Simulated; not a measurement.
# Ba2Mg2F8, PBE: a self-consistent calculation at fixed positions

Program: an electronic-structure code (development build), plane waves with its own PAW datasets. The cell is a slab in vacuum. It was generated, and needn't be a real material.

## Input

Lengths are in Å, energies in eV and positions fractional. Keys for the starting density, mixing and convergence are left out.

```yaml
crystal:
  lattice:
    - [4.154061, 0.0, 0.0]
    - [1.989872, 7.207841, 0.0]
    - [0.0, 0.0, 21.61594167]
  atoms:
    - { symbol: Ba, position: [0.866379, 0.315727, 0.3932283] }
    - { symbol: Ba, position: [0.147459, 0.712929, 0.51712522] }
    - { symbol: Mg, position: [0.422933, 0.201492, 0.53707936] }
    - { symbol: Mg, position: [0.581845, 0.829636, 0.40462597] }
    - { symbol: F, position: [0.316055, 0.390625, 0.58146242] }
    - { symbol: F, position: [0.700547, 0.605697, 0.45374132] }
    - { symbol: F, position: [0.370453, 0.336788, 0.45487147] }
    - { symbol: F, position: [0.700124, 0.695779, 0.59002341] }
    - { symbol: F, position: [0.480342, 0.068734, 0.6067717] }
    - { symbol: F, position: [0.533077, 0.942809, 0.48009491] }
    - { symbol: F, position: [0.9055, 0.164003, 0.5370671] }
    - { symbol: F, position: [0.098215, 0.832403, 0.40771564] }
kpoints:
  mp_grid: { grid: [5, 3, 1], shift: [0.5, 0.0, 0.0] }
magnetization:
  spin_polarized: false
scf:
  occupations: { method: cold, width: 0.1245 }
  lower_state_search: "off"
hamiltonian:
  pseudopotentials: { kind: paw }
  xc: pbe
efield:
  axis: 3
  dipole_correction: true
basis:
  ecutwfc: 420
```

## Result

- Free energy: -22223.9263 eV per cell, -1851.9939 eV per atom (its zero depends on the PAW datasets)
- Energy extrapolated to zero smearing: -22223.9229 eV per cell
- Valence electrons: 96
- k-points at the start of the run: 8
- Spin: not polarised

Electrons near each atom are the smooth valence density's integral over a sphere (radii in Å: Ba 1.40, Mg 1.40, F 0.96). The spheres may overlap, only waves up to 11 Å⁻¹ are summed, and the values aren't ionic charges.

| Atom | Electrons |
|---|---|
| Ba 1 | 7.36 |
| Ba 2 | 7.41 |
| Mg 3 | 10.88 |
| Mg 4 | 9.72 |
| F 5 | 6.70 |
| F 6 | 6.76 |
| F 7 | 6.73 |
| F 8 | 6.56 |
| F 9 | 6.56 |
| F 10 | 6.76 |
| F 11 | 6.69 |
| F 12 | 6.73 |

Long-wave Fourier components of the smooth valence density, as its integral over the cell times exp(-iG·r), in electrons:

| h k l | d, Å | Re | Im |
|---|---|---|---|
| 0 0 1 | 21.616 | -85.4 | -3.51 |
| 0 0 2 | 10.808 | 58.0 | 4.59 |
| 0 1 0 | 7.208 | 5.16 | -0.04 |
| 0 0 3 | 7.205 | -24.8 | -2.93 |
| 0 1 1 | 6.838 | 1.91 | 0.90 |
| 0 1 -1 | 6.838 | -10.6 | -0.18 |
| 0 1 2 | 5.997 | -9.05 | -2.23 |
| 0 1 -2 | 5.997 | 13.9 | -0.62 |
| 0 0 4 | 5.404 | -3.41 | 0.07 |
| 0 1 3 | 5.096 | 14.1 | 4.18 |
| 0 1 -3 | 5.096 | -15.0 | 2.38 |
| 0 1 4 | 4.324 | -15.1 | -6.82 |
| 0 1 -4 | 4.324 | 14.4 | -4.05 |
| 0 0 5 | 4.323 | 19.5 | 2.32 |

This state isn't known to be the ground state.
